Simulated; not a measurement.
# Ga2CdS4, r2SCAN: a self-consistent calculation at fixed positions

Program: an electronic-structure code (development build), plane waves with its own PAW datasets. The cell matches entry 1537372 of the Crystallography Open Database, at 1.008 times its volume per atom.

## Input

Lengths are in Å, energies in eV and positions fractional. Keys for the starting density, mixing and convergence are left out.

```yaml
crystal:
  lattice:
    - [0.0, 5.590636, 0.0]
    - [5.590636, 0.0, 0.0]
    - [2.795318, 2.795318, -5.050222]
  atoms:
    - { symbol: Ga, position: [0.5, 0.5, 0.0] }
    - { symbol: Ga, position: [0.75, 0.25, 0.5] }
    - { symbol: Cd, position: [0.0, 0.0, 0.0] }
    - { symbol: S, position: [0.4, 0.41, 0.72] }
    - { symbol: S, position: [0.59, 0.12, 0.28] }
    - { symbol: S, position: [0.88, 0.87, 0.72] }
    - { symbol: S, position: [0.13, 0.6, 0.28] }
kpoints:
  mp_grid: { grid: [4, 4, 4], shift: [0.0, 0.0, 0.5] }
magnetization:
  spin_polarized: false
scf:
  occupations: { method: cold, width: 0.0157 }
  lower_state_search: "off"
hamiltonian:
  pseudopotentials: { kind: paw }
  xc: r2scan
basis:
  ecutwfc: 500
```

## Result

- Free energy: -19477.8119 eV per cell, -2782.5446 eV per atom (its zero depends on the PAW datasets)
- Energy extrapolated to zero smearing: -19477.8119 eV per cell
- Valence electrons: 70
- k-points at the start of the run: 12
- Spin: not polarised

Electrons near each atom are the smooth valence density's integral over a sphere (radii in Å: Ga 1.40, Cd 1.40, S 1.32). The spheres may overlap, only waves up to 11 Å⁻¹ are summed, and the values aren't ionic charges.

| Atom | Electrons |
|---|---|
| Ga 1 | 12.15 |
| Ga 2 | 12.25 |
| Cd 3 | 18.77 |
| S 4 | 5.37 |
| S 5 | 5.37 |
| S 6 | 5.37 |
| S 7 | 5.37 |

Long-wave Fourier components of the smooth valence density, as its integral over the cell times exp(-iG·r), in electrons:

| h k l | d, Å | Re | Im |
|---|---|---|---|
| 0 0 1 | 5.050 | 13.6 | 0.00 |
| 0 1 0 | 4.891 | 4.83 | -10.5 |
| 0 1 1 | 4.891 | 4.83 | 10.5 |
| 1 0 0 | 4.891 | 4.83 | 10.5 |
| 1 0 1 | 4.891 | 4.83 | -10.5 |
| 1 1 1 | 3.953 | 15.6 | 0.00 |
| 1 -1 0 | 3.953 | 15.6 | 0.00 |
| 1 1 0 | 3.113 | 32.2 | 11.0 |
| 1 1 2 | 3.113 | 32.2 | -11.0 |
| 1 -1 1 | 3.113 | 32.2 | 11.0 |
| 1 -1 -1 | 3.113 | 32.2 | -11.0 |
| 0 1 2 | 2.884 | 5.12 | -8.84 |
| 0 1 -1 | 2.884 | 5.12 | 8.84 |
| 1 0 2 | 2.884 | 5.12 | 8.84 |

This state isn't known to be the ground state.
